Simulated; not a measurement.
# SrGe2Cd2, a composed functional: a self-consistent calculation at fixed positions

Program: an electronic-structure code (development build), plane waves with its own PAW datasets. The cell matches entry 7222881 of the Crystallography Open Database, at 1.000 times its volume per atom.

## Input

Lengths are in Å, energies in eV and positions fractional. Keys for the starting density, mixing and convergence are left out.

```yaml
crystal:
  lattice:
    - [0.0, 4.559576, 0.0]
    - [4.559576, 0.0, 0.0]
    - [2.279788, 2.279788, -5.814459]
  atoms:
    - { symbol: Sr, position: [0.0, 0.0, 0.0] }
    - { symbol: Ge, position: [0.391, 0.391, 0.218] }
    - { symbol: Ge, position: [0.609, 0.609, 0.782] }
    - { symbol: Cd, position: [0.75, 0.25, 0.5] }
    - { symbol: Cd, position: [0.25, 0.75, 0.5] }
kpoints:
  mp_grid: { grid: [4, 4, 3], shift: [0.0, 0.0, 0.5] }
magnetization:
  spin_polarized: false
scf:
  occupations: { method: fermi_dirac, width: 0.0261 }
  lower_state_search: "off"
hamiltonian:
  pseudopotentials: { kind: paw }
  xc: { exchange: r2scan, correlation: pbe }
basis:
  ecutwfc: 500
```

## Result

- Free energy: -28696.7852 eV per cell, -5739.3570 eV per atom (its zero depends on the PAW datasets)
- Energy extrapolated to zero smearing: -28696.7809 eV per cell
- Valence electrons: 78
- k-points at the start of the run: 17
- Spin: not polarised

Electrons near each atom are the smooth valence density's integral over a sphere (radii in Å: Sr 1.40, Ge 1.40, Cd 1.40). The spheres may overlap, only waves up to 11 Å⁻¹ are summed, and the values aren't ionic charges.

| Atom | Electrons |
|---|---|
| Sr 1 | 7.95 |
| Ge 2 | 12.94 |
| Ge 3 | 12.94 |
| Cd 4 | 18.74 |
| Cd 5 | 18.74 |

Long-wave Fourier components of the smooth valence density, as its integral over the cell times exp(-iG·r), in electrons:

| h k l | d, Å | Re | Im |
|---|---|---|---|
| 0 0 1 | 5.814 | -22.8 | 0.00 |
| 0 1 0 | 4.245 | -11.4 | 0.00 |
| 0 1 1 | 4.245 | -11.4 | 0.00 |
| 1 0 0 | 4.245 | -11.4 | 0.00 |
| 1 0 1 | 4.245 | -11.4 | 0.00 |
| 1 1 1 | 3.224 | -3.17 | 0.00 |
| 1 -1 0 | 3.224 | -3.17 | 0.00 |
| 0 1 2 | 2.953 | 13.5 | 0.00 |
| 0 1 -1 | 2.953 | 13.5 | 0.00 |
| 1 0 2 | 2.953 | 13.5 | 0.00 |
| 1 0 -1 | 2.953 | 13.5 | 0.00 |
| 0 0 2 | 2.907 | 13.1 | 0.00 |
| 1 1 0 | 2.820 | 33.8 | 0.00 |
| 1 1 2 | 2.820 | 33.8 | 0.00 |

This state isn't known to be the ground state.
